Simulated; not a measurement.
# Rb2F8Au2, a composed functional: a self-consistent calculation at fixed positions

Program: an electronic-structure code (development build), plane waves with its own PAW datasets. The cell is strained, with displaced atoms. It was generated, and needn't be a real material.

## Input

Lengths are in Å, energies in eV and positions fractional. Keys for the starting density, mixing and convergence are left out.

```yaml
crystal:
  lattice:
    - [0.042994, 6.252897, 0.007398]
    - [6.279534, 0.042994, -0.001342]
    - [3.162551, 3.140852, -6.071883]
  atoms:
    - { symbol: Rb, position: [0.232484, 0.226732, 0.506376] }
    - { symbol: Rb, position: [0.735468, 0.728464, 0.528586] }
    - { symbol: F, position: [0.744088, 0.276775, 0.745107] }
    - { symbol: F, position: [0.273596, 0.45463, 0.758721] }
    - { symbol: F, position: [0.457457, 0.967466, 0.768162] }
    - { symbol: F, position: [0.945394, 0.789535, 0.760666] }
    - { symbol: F, position: [0.717829, 0.531335, 0.255957] }
    - { symbol: F, position: [0.248839, 0.717655, 0.20951] }
    - { symbol: F, position: [0.017383, 0.174119, 0.263987] }
    - { symbol: F, position: [0.564938, 0.054526, 0.23518] }
    - { symbol: Au, position: [0.501531, 0.995786, 0.996311] }
    - { symbol: Au, position: [0.970633, 0.511832, 0.989159] }
kpoints:
  mp_grid: { grid: [3, 3, 3], shift: [0.5, 0.0, 0.5] }
magnetization:
  spin_polarized: false
scf:
  occupations: { method: gaussian, width: 0.1007 }
  lower_state_search: "off"
hamiltonian:
  pseudopotentials: { kind: paw }
  xc: { exchange: { b88: 0.21, rpw86: 0.79 }, correlation: pbe }
basis:
  ecutwfc: 420
```

## Result

- Free energy: -39550.6039 eV per cell, -3295.8837 eV per atom (its zero depends on the PAW datasets)
- Energy extrapolated to zero smearing: -39550.6039 eV per cell
- Valence electrons: 112
- k-points at the start of the run: 14
- Spin: not polarised

Electrons near each atom are the smooth valence density's integral over a sphere (radii in Å: Rb 1.40, F 0.96, Au 1.40). The spheres may overlap, only waves up to 11 Å⁻¹ are summed, and the values aren't ionic charges.

| Atom | Electrons |
|---|---|
| Rb 1 | 7.46 |
| Rb 2 | 7.48 |
| F 3 | 6.68 |
| F 4 | 6.60 |
| F 5 | 6.67 |
| F 6 | 6.68 |
| F 7 | 6.62 |
| F 8 | 6.68 |
| F 9 | 6.56 |
| F 10 | 6.60 |
| Au 11 | 17.98 |
| Au 12 | 17.66 |

Long-wave Fourier components of the smooth valence density, as its integral over the cell times exp(-iG·r), in electrons:

| h k l | d, Å | Re | Im |
|---|---|---|---|
| 0 0 1 | 6.075 | 21.4 | 3.14 |
| 0 1 1 | 5.579 | -0.15 | 2.50 |
| 0 1 0 | 5.577 | 2.24 | 0.57 |
| 1 0 0 | 5.565 | -2.30 | 5.40 |
| 1 0 1 | 5.554 | -1.61 | 0.94 |
| 1 1 1 | 4.461 | -32.6 | -4.09 |
| 1 -1 0 | 4.400 | -29.5 | -3.71 |
| 1 1 0 | 3.598 | -33.2 | -1.99 |
| 1 1 2 | 3.594 | -36.3 | -9.54 |
| 1 -1 -1 | 3.567 | -40.5 | -2.42 |
| 1 -1 1 | 3.560 | -35.8 | -2.44 |
| 0 1 2 | 3.404 | 1.67 | 2.09 |
| 1 0 -1 | 3.403 | -1.98 | 0.56 |
| 0 1 -1 | 3.403 | 1.26 | 5.08 |

This state isn't known to be the ground state.
